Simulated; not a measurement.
# F6AgGe, PBE with spin-orbit coupling: a self-consistent calculation at fixed positions

Program: an electronic-structure code (development build), plane waves with its own PAW datasets. The cell is a known structure type with other elements put in, at an estimated volume. It was generated, and needn't be a real material.

## Input

Lengths are in Å, energies in eV and positions fractional. Keys for the starting density, mixing and convergence are left out.

```yaml
crystal:
  lattice:
    - [5.007136, 0.0, 0.0]
    - [-2.433378, 4.429949, 0.0]
    - [0.066207, -2.64188, 4.730859]
  atoms:
    - { symbol: F, position: [0.2508, 0.8537, 0.7367] }
    - { symbol: F, position: [0.7492, 0.1463, 0.2633] }
    - { symbol: F, position: [0.5758, 0.4399, 0.7232] }
    - { symbol: F, position: [0.4242, 0.5601, 0.2768] }
    - { symbol: F, position: [0.8644, 0.1243, 0.7376] }
    - { symbol: F, position: [0.1356, 0.8757, 0.2624] }
    - { symbol: Ag, position: [0.0, 0.0, 0.0] }
    - { symbol: Ge, position: [0.5, 0.0, 0.5] }
kpoints:
  mp_grid: { grid: [4, 5, 4], shift: [0.5, 0.0, 0.0] }
magnetization:
  noncollinear: true
  spin_orbit: true
scf:
  occupations: { method: fermi_dirac, width: 0.0442 }
hamiltonian:
  pseudopotentials: { kind: paw_fr }
  xc: pbe
basis:
  ecutwfc: 420
```

## Result

- Free energy: -16736.0674 eV per cell, -2092.0084 eV per atom (its zero depends on the PAW datasets)
- Energy extrapolated to zero smearing: -16736.0500 eV per cell
- Valence electrons: 75
- k-points at the start of the run: 40
- Spin: spinor wavefunctions, with every site's spin moment under 0.01 μB

Electrons near each atom are the smooth valence density's integral over a sphere (radii in Å: F 0.96, Ag 1.40, Ge 1.40). The spheres may overlap, only waves up to 11 Å⁻¹ are summed, and the values aren't ionic charges.

| Atom | Electrons |
|---|---|
| F 1 | 6.72 |
| F 2 | 6.72 |
| F 3 | 6.70 |
| F 4 | 6.70 |
| F 5 | 6.72 |
| F 6 | 6.72 |
| Ag 7 | 18.21 |
| Ge 8 | 14.07 |

Long-wave Fourier components of the smooth valence density, as its integral over the cell times exp(-iG·r), in electrons:

| h k l | d, Å | Re | Im |
|---|---|---|---|
| 0 0 1 | 4.731 | 0.09 | 0.00 |
| 1 0 0 | 4.251 | 1.12 | 0.00 |
| 1 -1 0 | 4.155 | 1.62 | 0.00 |
| 0 1 -1 | 4.144 | 1.28 | 0.00 |
| 0 1 0 | 3.868 | 29.5 | 0.00 |
| 1 -1 1 | 3.675 | 28.1 | 0.00 |
| 1 0 -1 | 3.644 | 27.9 | 0.00 |
| 1 0 1 | 2.831 | 19.9 | 0.00 |
| 1 -1 -1 | 2.761 | 16.7 | 0.00 |
| 0 1 -2 | 2.682 | 17.1 | 0.00 |
| 1 1 -1 | 2.555 | 10.3 | 0.00 |
| 1 -2 1 | 2.524 | 3.18 | 0.00 |
| 2 -1 0 | 2.503 | 3.61 | 0.00 |
| 0 1 1 | 2.463 | 5.38 | 0.00 |

A later search on this cell and these settings reached a state 15 meV per atom lower, so the state above isn't the ground state.
